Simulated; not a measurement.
# Te6Rb2Hf2Ag2, PBE with spin-orbit coupling: a self-consistent calculation at fixed positions

Program: an electronic-structure code (development build), plane waves with its own PAW datasets. The cell is strained, with displaced atoms. It was generated, and needn't be a real material.

## Input

Lengths are in Å, energies in eV and positions fractional. Keys for the starting density, mixing and convergence are left out.

```yaml
crystal:
  lattice:
    - [8.924272, -0.286036, -0.067358]
    - [-0.134056, 4.053915, 0.165068]
    - [-4.02395, 0.522526, 10.35872]
  atoms:
    - { symbol: Te, position: [0.099531, 0.758613, 0.863625] }
    - { symbol: Te, position: [0.901342, 0.220374, 0.141403] }
    - { symbol: Rb, position: [0.743105, 0.248554, 0.710145] }
    - { symbol: Rb, position: [0.260882, 0.770426, 0.289809] }
    - { symbol: Te, position: [0.45625, 0.245253, 0.129561] }
    - { symbol: Te, position: [0.540182, 0.746773, 0.874007] }
    - { symbol: Hf, position: [0.695253, 0.735498, 0.162609] }
    - { symbol: Hf, position: [0.299923, 0.275889, 0.832799] }
    - { symbol: Te, position: [0.743809, 0.765434, 0.446142] }
    - { symbol: Te, position: [0.25775, 0.2407, 0.573778] }
    - { symbol: Ag, position: [0.078455, 0.748345, 0.605189] }
    - { symbol: Ag, position: [0.935543, 0.276592, 0.40615] }
kpoints:
  mp_grid: { grid: [2, 5, 2], shift: [0.0, 0.5, 0.0] }
magnetization:
  noncollinear: true
  spin_orbit: true
scf:
  occupations: { method: fermi_dirac }
hamiltonian:
  pseudopotentials: { kind: paw_fr }
  xc: pbe
basis:
  ecutwfc: 420
```

## Result

- Free energy: -95105.5223 eV per cell, -7925.4602 eV per atom (its zero depends on the PAW datasets)
- Energy extrapolated to zero smearing: -95105.5089 eV per cell
- Valence electrons: 204
- k-points at the start of the run: 12
- Spin: spinor wavefunctions, with every site's spin moment under 0.01 μB

Electrons near each atom are the smooth valence density's integral over a sphere (radii in Å: Te 1.40, Rb 1.40, Hf 1.40, Ag 1.40). The spheres may overlap, only waves up to 11 Å⁻¹ are summed, and the values aren't ionic charges.

| Atom | Electrons |
|---|---|
| Te 1 | 14.26 |
| Te 2 | 14.26 |
| Rb 3 | 7.48 |
| Rb 4 | 7.47 |
| Te 5 | 14.27 |
| Te 6 | 14.29 |
| Hf 7 | 23.88 |
| Hf 8 | 23.95 |
| Te 9 | 14.19 |
| Te 10 | 14.29 |
| Ag 11 | 18.21 |
| Ag 12 | 18.12 |

Long-wave Fourier components of the smooth valence density, as its integral over the cell times exp(-iG·r), in electrons:

| h k l | d, Å | Re | Im |
|---|---|---|---|
| 0 0 1 | 10.304 | 4.41 | 2.63 |
| 1 0 0 | 8.291 | 9.78 | -2.00 |
| 1 0 -1 | 8.060 | -89.5 | -0.86 |
| 1 0 1 | 5.544 | 15.0 | 0.98 |
| 1 0 -2 | 5.339 | -5.96 | 3.04 |
| 0 0 2 | 5.152 | -9.93 | -3.44 |
| 2 0 -1 | 4.452 | -6.58 | 2.96 |
| 2 0 0 | 4.146 | -20.5 | -1.71 |
| 0 1 0 | 4.038 | -2.31 | 0.47 |
| 2 0 -2 | 4.030 | 22.3 | -3.87 |
| 0 1 1 | 3.864 | 2.13 | -1.20 |
| 1 0 2 | 3.797 | 28.7 | 4.02 |
| 1 -1 -1 | 3.752 | -10.7 | -0.13 |
| 1 0 -3 | 3.686 | -22.9 | -4.24 |

This state isn't known to be the ground state.
